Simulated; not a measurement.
# Sr2SbMnO6, r2SCAN: a self-consistent calculation at fixed positions

Program: an electronic-structure code (development build), plane waves with its own PAW datasets. The cell matches entry 2101591 of the Crystallography Open Database, at 1.044 times its volume per atom.

## Input

Lengths are in Å, energies in eV and positions fractional. Keys for the starting density, mixing and convergence are left out.

```yaml
crystal:
  lattice:
    - [0.0, 5.606581, 0.0]
    - [5.606581, 0.0, 0.0]
    - [2.803291, 2.803291, -4.078113]
  atoms:
    - { symbol: Sr, position: [0.258, 0.758, 0.484] }
    - { symbol: Sr, position: [0.758, 0.258, 0.484] }
    - { symbol: Sb, position: [0.001, 0.001, 0.998] }
    - { symbol: Mn, position: [0.496, 0.496, 0.008] }
    - { symbol: O, position: [0.767, 0.767, 0.466] }
    - { symbol: O, position: [0.232, 0.232, 0.536] }
    - { symbol: O, position: [0.263, 0.263, 0.956] }
    - { symbol: O, position: [0.263, 0.781, 0.956] }
    - { symbol: O, position: [0.781, 0.781, 0.956] }
    - { symbol: O, position: [0.781, 0.263, 0.956] }
kpoints:
  mp_grid: { grid: [4, 4, 5], shift: [0.0, 0.0, 0.0] }
magnetization:
  spin_polarized: false
scf:
  occupations: { method: gaussian, width: 0.0173 }
  lower_state_search: "off"
hamiltonian:
  pseudopotentials: { kind: paw }
  xc: r2scan
basis:
  ecutwfc: 500
```

## Result

- Free energy: -20929.9202 eV per cell, -2092.9920 eV per atom (its zero depends on the PAW datasets)
- Energy extrapolated to zero smearing: -20929.9190 eV per cell
- Valence electrons: 86
- k-points at the start of the run: 27
- Spin: not polarised

Electrons near each atom are the smooth valence density's integral over a sphere (radii in Å: Sr 1.40, Sb 1.40, Mn 1.40, O 0.95). The spheres may overlap, only waves up to 11 Å⁻¹ are summed, and the values aren't ionic charges.

| Atom | Electrons |
|---|---|
| Sr 1 | 7.99 |
| Sr 2 | 7.99 |
| Sb 3 | 14.59 |
| Mn 4 | 14.43 |
| O 5 | 5.77 |
| O 6 | 5.79 |
| O 7 | 5.77 |
| O 8 | 5.77 |
| O 9 | 5.77 |
| O 10 | 5.77 |

Long-wave Fourier components of the smooth valence density, as the integral over the cell of the density times exp(-iG·r), in electrons:

| h k l | d, Å | Re | Im |
|---|---|---|---|
| 0 1 0 | 4.620 | 1.32 | -0.56 |
| 0 1 1 | 4.620 | 1.32 | 0.56 |
| 1 0 0 | 4.620 | 1.32 | -0.56 |
| 1 0 1 | 4.620 | 1.32 | 0.56 |
| 0 0 1 | 4.078 | 20.0 | 4.10 |
| 1 -1 0 | 3.965 | 20.5 | 0.00 |
| 1 1 1 | 3.965 | 20.5 | 0.00 |
| 1 1 0 | 2.843 | 18.3 | -0.49 |
| 1 1 2 | 2.843 | 18.3 | 0.49 |
| 1 -1 1 | 2.843 | 18.3 | 0.49 |
| 1 -1 -1 | 2.843 | 18.3 | -0.49 |
| 0 2 1 | 2.803 | 18.0 | 0.00 |
| 2 0 1 | 2.803 | 18.0 | 0.00 |
| 0 1 -1 | 2.446 | -3.31 | -1.19 |

This state isn't known to be the ground state. Spin polarisation was switched off, and a magnetic state may lie much lower.
